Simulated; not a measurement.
# AuTm3O6, r2SCAN: a self-consistent calculation at fixed positions

Program: an electronic-structure code (development build), plane waves with its own PAW datasets. The cell is a known structure type with other elements put in, then strained and with its atoms displaced. It was generated, and needn't be a real material.

## Input

Lengths are in Å, energies in eV and positions fractional. Keys for the starting density, mixing and convergence are left out.

```yaml
crystal:
  lattice:
    - [3.57317, 0.083782, 0.061546]
    - [0.041081, 5.294646, -0.01306]
    - [-1.41768, -0.171305, 6.457493]
  atoms:
    - { symbol: Au, position: [0.984947, 0.998456, 0.985079] }
    - { symbol: Tm, position: [0.375981, 0.474747, 0.261591] }
    - { symbol: Tm, position: [0.668626, 0.528828, 0.753279] }
    - { symbol: O, position: [0.179777, 0.29962, 0.890986] }
    - { symbol: O, position: [0.817472, 0.704789, 0.110564] }
    - { symbol: O, position: [0.484457, 0.757068, 0.489395] }
    - { symbol: O, position: [0.538653, 0.253025, 0.527104] }
    - { symbol: O, position: [0.123454, 0.798967, 0.798146] }
    - { symbol: O, position: [0.858994, 0.204788, 0.201796] }
    - { symbol: Tm, position: [0.988945, 0.996429, 0.482085] }
kpoints:
  mp_grid: { grid: [5, 4, 3], shift: [0.0, 0.5, 0.5] }
magnetization:
  spin_polarized: false
scf:
  occupations: { method: fermi_dirac }
  lower_state_search: standard
hamiltonian:
  pseudopotentials: { kind: paw }
  xc: r2scan
basis:
  ecutwfc: 500
```

## Result

- Free energy: -55349.0322 eV per cell, -5534.9032 eV per atom (its zero depends on the PAW datasets)
- Energy extrapolated to zero smearing: -55348.5828 eV per cell
- Valence electrons: 124
- k-points at the start of the run: 30
- Spin: not polarised

Electrons near each atom are the smooth valence density's integral over a sphere (radii in Å: Au 1.40, Tm 1.40, O 0.95). The spheres may overlap, only waves up to 11 Å⁻¹ are summed, and the values aren't ionic charges.

| Atom | Electrons |
|---|---|
| Au 1 | 19.07 |
| Tm 2 | 21.11 |
| Tm 3 | 21.20 |
| O 4 | 5.75 |
| O 5 | 5.73 |
| O 6 | 5.87 |
| O 7 | 5.85 |
| O 8 | 5.96 |
| O 9 | 5.85 |
| Tm 10 | 21.12 |

Long-wave Fourier components of the smooth valence density, as its integral over the cell times exp(-iG·r), in electrons:

| h k l | d, Å | Re | Im |
|---|---|---|---|
| 0 0 1 | 6.481 | -3.99 | -0.15 |
| 0 1 0 | 5.291 | -3.16 | 1.02 |
| 0 1 -1 | 4.148 | 3.50 | 0.61 |
| 0 1 1 | 4.050 | -12.6 | -0.75 |
| 1 0 0 | 3.503 | 10.2 | 6.43 |
| 1 0 -1 | 3.372 | 25.4 | -2.29 |
| 0 0 2 | 3.240 | -1.34 | 8.02 |
| 1 1 0 | 2.956 | 41.7 | 0.70 |
| 1 1 -1 | 2.893 | -33.7 | 3.65 |
| 1 -1 0 | 2.887 | 49.1 | -1.29 |
| 1 0 1 | 2.855 | -3.37 | 3.11 |
| 1 -1 -1 | 2.797 | -24.6 | 2.32 |
| 0 1 -2 | 2.794 | 50.8 | -2.37 |
| 0 1 2 | 2.734 | 53.2 | 2.82 |

This state isn't known to be the ground state.
